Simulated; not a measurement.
# C4Li3, r2SCAN: a self-consistent calculation at fixed positions

Program: an electronic-structure code (development build), plane waves with its own PAW datasets. The cell is a crystal's, with a point defect. It was generated, and needn't be a real material.

## Input

Lengths are in Å, energies in eV and positions fractional. Keys for the starting density, mixing and convergence are left out.

```yaml
crystal:
  lattice:
    - [1.850427, 2.340472, 2.65746]
    - [3.724833, -4.787924, 0.078992]
    - [1.834387, 2.417201, -2.714894]
  atoms:
    - { symbol: C, position: [0.524364, 0.416686, 0.554159] }
    - { symbol: C, position: [0.089245, 0.937931, 0.072565] }
    - { symbol: C, position: [0.945597, 0.03932, 0.910123] }
    - { symbol: C, position: [0.412582, 0.547023, 0.424414] }
    - { symbol: Li, position: [0.980026, 0.247548, 0.516197] }
    - { symbol: Li, position: [0.516504, 0.251797, 0.015674] }
    - { symbol: Li, position: [0.995548, 0.7527, 0.493628] }
kpoints:
  mp_grid: { grid: [5, 3, 5], shift: [0.0, 0.5, 0.0] }
magnetization:
  spin_polarized: false
scf:
  occupations: { method: fermi_dirac }
  lower_state_search: "off"
hamiltonian:
  pseudopotentials: { kind: paw }
  xc: r2scan
basis:
  ecutwfc: 500
```

## Result

- Free energy: -1617.8168 eV per cell, -231.1167 eV per atom (its zero depends on the PAW datasets)
- Energy extrapolated to zero smearing: -1617.7451 eV per cell
- Valence electrons: 25
- k-points at the start of the run: 38
- Spin: not polarised

Electrons near each atom are the smooth valence density's integral over a sphere (radii in Å: C 1.06, Li 1.40). The spheres may overlap, only waves up to 11 Å⁻¹ are summed, and the values aren't ionic charges.

| Atom | Electrons |
|---|---|
| C 1 | 4.34 |
| C 2 | 4.17 |
| C 3 | 4.25 |
| C 4 | 4.27 |
| Li 5 | 2.93 |
| Li 6 | 2.92 |
| Li 7 | 2.84 |

Long-wave Fourier components of the smooth valence density, as its integral over the cell times exp(-iG·r), in electrons:

| h k l | d, Å | Re | Im |
|---|---|---|---|
| 0 1 0 | 5.876 | 0.31 | -2.71 |
| 0 0 1 | 3.975 | -2.40 | -0.16 |
| 1 0 0 | 3.925 | 1.84 | -1.15 |
| 0 1 -1 | 3.619 | 7.35 | -1.74 |
| 1 -1 0 | 3.518 | 7.48 | -2.31 |
| 1 1 0 | 3.058 | 9.89 | 3.20 |
| 0 1 1 | 3.041 | 9.45 | -0.34 |
| 0 2 0 | 2.938 | 1.18 | 1.27 |
| 1 0 1 | 2.915 | 0.27 | 0.95 |
| 1 -1 1 | 2.914 | -0.93 | -2.10 |
| 1 0 -1 | 2.685 | 3.00 | -0.47 |
| 0 2 -1 | 2.605 | 1.93 | -0.23 |
| 1 -2 0 | 2.543 | -1.41 | -0.71 |
| 1 1 -1 | 2.463 | -0.28 | 0.47 |

This state isn't known to be the ground state.
